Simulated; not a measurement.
# Al2HgSe4, r2SCAN: a self-consistent calculation at fixed positions

Program: an electronic-structure code (development build), plane waves with its own PAW datasets. The cell is strained, with displaced atoms. It was generated, and needn't be a real material.

## Input

Lengths are in Å, energies in eV and positions fractional. Keys for the starting density, mixing and convergence are left out.

```yaml
crystal:
  lattice:
    - [0.005401, 5.564166, 0.009091]
    - [6.069699, 0.005401, -0.029561]
    - [3.065361, 2.776231, -5.611852]
  atoms:
    - { symbol: Al, position: [0.688036, 0.210659, 0.540472] }
    - { symbol: Hg, position: [0.988469, 0.035303, 0.950415] }
    - { symbol: Se, position: [0.35784, 0.408742, 0.776307] }
    - { symbol: Se, position: [0.587192, 0.109912, 0.279293] }
    - { symbol: Se, position: [0.84527, 0.885664, 0.738573] }
    - { symbol: Se, position: [0.167519, 0.612736, 0.276614] }
    - { symbol: Al, position: [0.487011, 0.500318, 0.96156] }
kpoints:
  mp_grid: { grid: [4, 4, 3], shift: [0.0, 0.0, 0.0] }
magnetization:
  spin_polarized: false
scf:
  occupations: { method: fermi_dirac }
  lower_state_search: "off"
hamiltonian:
  pseudopotentials: { kind: paw }
  xc: r2scan
basis:
  ecutwfc: 500
```

## Result

- Free energy: -36823.6902 eV per cell, -5260.5272 eV per atom (its zero depends on the PAW datasets)
- Energy extrapolated to zero smearing: -36823.6899 eV per cell
- Valence electrons: 90
- k-points at the start of the run: 26
- Spin: not polarised

Electrons near each atom are the smooth valence density's integral over a sphere (radii in Å: Al 1.40, Hg 1.40, Se 1.40). The spheres may overlap, only waves up to 11 Å⁻¹ are summed, and the values aren't ionic charges.

| Atom | Electrons |
|---|---|
| Al 1 | 2.02 |
| Hg 2 | 18.65 |
| Se 3 | 15.39 |
| Se 4 | 15.07 |
| Se 5 | 15.30 |
| Se 6 | 14.90 |
| Al 7 | 2.56 |

Long-wave Fourier components of the smooth valence density, as its integral over the cell times exp(-iG·r), in electrons:

| h k l | d, Å | Re | Im |
|---|---|---|---|
| 0 0 1 | 5.601 | 12.7 | 6.04 |
| 0 1 1 | 5.359 | 10.9 | -0.27 |
| 0 1 0 | 5.315 | 14.1 | -3.41 |
| 1 0 0 | 4.990 | 8.65 | -1.80 |
| 1 0 1 | 4.977 | 7.57 | 6.34 |
| 1 1 1 | 4.105 | 14.8 | 0.87 |
| 1 -1 0 | 4.098 | 14.3 | 14.2 |
| 1 -1 -1 | 3.321 | 23.9 | -44.3 |
| 1 1 2 | 3.318 | 4.96 | -36.9 |
| 1 1 0 | 3.304 | 12.7 | 43.8 |
| 1 -1 1 | 3.293 | 12.8 | 51.7 |
| 0 1 2 | 3.195 | 15.4 | -1.28 |
| 0 1 -1 | 3.167 | 9.26 | -6.61 |
| 1 0 -1 | 3.105 | 15.9 | -8.11 |

This state isn't known to be the ground state.
